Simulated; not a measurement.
# TlAu4N4H6, r2SCAN: a self-consistent calculation at fixed positions

Program: an electronic-structure code (development build), plane waves with its own PAW datasets. The cell is a known structure type with other elements put in, at an estimated volume. It was generated, and needn't be a real material.

## Input

Lengths are in Å, energies in eV and positions fractional. Keys for the starting density, mixing and convergence are left out.

```yaml
crystal:
  lattice:
    - [5.092863, 0.0, 0.0]
    - [1.168165, 6.352361, 0.0]
    - [1.663319, 1.099081, 6.713195]
  atoms:
    - { symbol: Tl, position: [0.0, 0.0, 0.0] }
    - { symbol: Au, position: [0.3574, 0.2444, 0.112] }
    - { symbol: Au, position: [0.6426, 0.7556, 0.888] }
    - { symbol: Au, position: [0.3793, 0.7388, 0.6422] }
    - { symbol: Au, position: [0.6207, 0.2612, 0.3578] }
    - { symbol: "N", position: [0.392, 0.8104, 0.8191] }
    - { symbol: "N", position: [0.608, 0.1896, 0.1809] }
    - { symbol: "N", position: [0.9878, 0.261, 0.7281] }
    - { symbol: "N", position: [0.0122, 0.739, 0.2719] }
    - { symbol: H, position: [0.125, 0.791, 0.375] }
    - { symbol: H, position: [0.875, 0.209, 0.625] }
    - { symbol: H, position: [0.123093, 0.574807, 0.225294] }
    - { symbol: H, position: [0.876907, 0.425193, 0.774706] }
    - { symbol: H, position: [0.211943, 0.289159, 0.647707] }
    - { symbol: H, position: [0.788057, 0.710841, 0.352293] }
kpoints:
  mp_grid: { grid: [4, 3, 3], shift: [0.5, 0.0, 0.5] }
magnetization:
  spin_polarized: false
scf:
  occupations: { method: fermi_dirac }
  lower_state_search: "off"
hamiltonian:
  pseudopotentials: { kind: paw }
  xc: r2scan
basis:
  ecutwfc: 500
```

## Result

- Free energy: -65709.9748 eV per cell, -4380.6650 eV per atom (its zero depends on the PAW datasets)
- Energy extrapolated to zero smearing: -65709.9191 eV per cell
- Valence electrons: 115
- k-points at the start of the run: 18
- Spin: not polarised

Electrons near each atom are the smooth valence density's integral over a sphere (radii in Å: Tl 1.40, Au 1.40, N 1.02, H 0.66). The spheres may overlap, only waves up to 11 Å⁻¹ are summed, and the values aren't ionic charges.

| Atom | Electrons |
|---|---|
| Tl 1 | 11.41 |
| Au 2 | 19.36 |
| Au 3 | 19.36 |
| Au 4 | 19.35 |
| Au 5 | 19.35 |
| N 6 | 7.84 |
| N 7 | 7.84 |
| N 8 | 5.09 |
| N 9 | 5.09 |
| H 10 | 0.75 |
| H 11 | 0.75 |
| H 12 | 0.72 |
| H 13 | 0.72 |
| H 14 | 0.71 |
| H 15 | 0.71 |

Long-wave Fourier components of the smooth valence density, as its integral over the cell times exp(-iG·r), in electrons:

| h k l | d, Å | Re | Im |
|---|---|---|---|
| 0 0 1 | 6.713 | 16.4 | 0.00 |
| 0 1 0 | 6.269 | 11.1 | 0.00 |
| 0 1 1 | 5.003 | -26.9 | 0.00 |
| 1 0 0 | 4.898 | -27.5 | 0.00 |
| 1 0 1 | 4.422 | 8.45 | 0.00 |
| 0 1 -1 | 4.252 | 50.1 | 0.00 |
| 1 1 0 | 4.154 | 8.93 | 0.00 |
| 1 1 1 | 4.091 | 22.3 | 0.00 |
| 1 -1 0 | 3.620 | 3.19 | 0.00 |
| 1 0 -1 | 3.613 | -0.67 | 0.00 |
| 0 0 2 | 3.357 | -6.96 | 0.00 |
| 1 -1 1 | 3.272 | -7.58 | 0.00 |
| 0 1 2 | 3.181 | -1.21 | 0.00 |
| 1 1 -1 | 3.153 | -54.3 | 0.00 |

This state isn't known to be the ground state.
